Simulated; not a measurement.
# Rb3Cl6Sc, a composed functional: a self-consistent calculation at fixed positions

Program: an electronic-structure code (development build), plane waves with its own PAW datasets. The cell is a slab in vacuum. It was generated, and needn't be a real material.

## Input

Lengths are in Å, energies in eV and positions fractional. Keys for the starting density, mixing and convergence are left out.

```yaml
crystal:
  lattice:
    - [7.336413, 0.0, 0.0]
    - [-3.056878, -6.232015, 0.0]
    - [0.0, 0.0, 21.72101278]
  atoms:
    - { symbol: Rb, position: [0.702683, 0.300865, 0.40293328] }
    - { symbol: Rb, position: [0.061255, 0.970766, 0.53558302] }
    - { symbol: Rb, position: [0.38899, 0.646148, 0.467863] }
    - { symbol: Cl, position: [0.577167, 0.985878, 0.54392081] }
    - { symbol: Cl, position: [0.735215, 0.801926, 0.39456571] }
    - { symbol: Cl, position: [0.193633, 0.27056, 0.39740629] }
    - { symbol: Cl, position: [0.034237, 0.463032, 0.54636571] }
    - { symbol: Cl, position: [0.577425, 0.450319, 0.54573447] }
    - { symbol: Cl, position: [0.195143, 0.810804, 0.39132614] }
    - { symbol: Sc, position: [0.739006, 0.306068, 0.60867386] }
kpoints:
  mp_grid: { grid: [3, 3, 1], shift: [0.5, 0.0, 0.0] }
magnetization:
  spin_polarized: false
scf:
  occupations: { method: fermi_dirac }
  lower_state_search: "off"
hamiltonian:
  pseudopotentials: { kind: paw }
  xc: { exchange: { slater: 0.41, pbe: 0.59 }, correlation: lda }
efield:
  axis: 3
  dipole_correction: true
basis:
  ecutwfc: 420
```

## Result

- Free energy: -18354.5371 eV per cell, -1835.4537 eV per atom (its zero depends on the PAW datasets)
- Energy extrapolated to zero smearing: -18354.3860 eV per cell
- Valence electrons: 80
- k-points at the start of the run: 5
- Spin: not polarised

Electrons near each atom are the smooth valence density's integral over a sphere (radii in Å: Rb 1.40, Cl 1.28, Sc 1.40). The spheres may overlap, only waves up to 11 Å⁻¹ are summed, and the values aren't ionic charges.

| Atom | Electrons |
|---|---|
| Rb 1 | 7.42 |
| Rb 2 | 7.42 |
| Rb 3 | 7.65 |
| Cl 4 | 6.24 |
| Cl 5 | 6.15 |
| Cl 6 | 6.11 |
| Cl 7 | 6.24 |
| Cl 8 | 6.26 |
| Cl 9 | 6.10 |
| Sc 10 | 9.62 |

Long-wave Fourier components of the smooth valence density, as its integral over the cell times exp(-iG·r), in electrons:

| h k l | d, Å | Re | Im |
|---|---|---|---|
| 0 0 1 | 21.721 | -69.1 | -5.26 |
| 0 0 2 | 10.861 | 41.8 | 6.42 |
| 0 0 3 | 7.240 | -10.6 | -1.71 |
| 1 0 0 | 6.587 | -2.93 | 7.67 |
| 1 0 1 | 6.303 | -3.80 | -5.70 |
| 1 0 -1 | 6.303 | 9.81 | -5.25 |
| 0 1 0 | 6.232 | -4.99 | -5.50 |
| 1 -1 0 | 6.048 | -8.22 | -1.50 |
| 0 1 1 | 5.990 | 11.1 | 1.48 |
| 0 1 -1 | 5.990 | -2.29 | 5.90 |
| 1 -1 1 | 5.826 | 8.95 | -5.87 |
| 1 -1 -1 | 5.826 | 3.89 | 6.41 |
| 1 0 2 | 5.632 | 7.33 | -0.18 |
| 1 0 -2 | 5.632 | -13.5 | 0.29 |

This state isn't known to be the ground state.
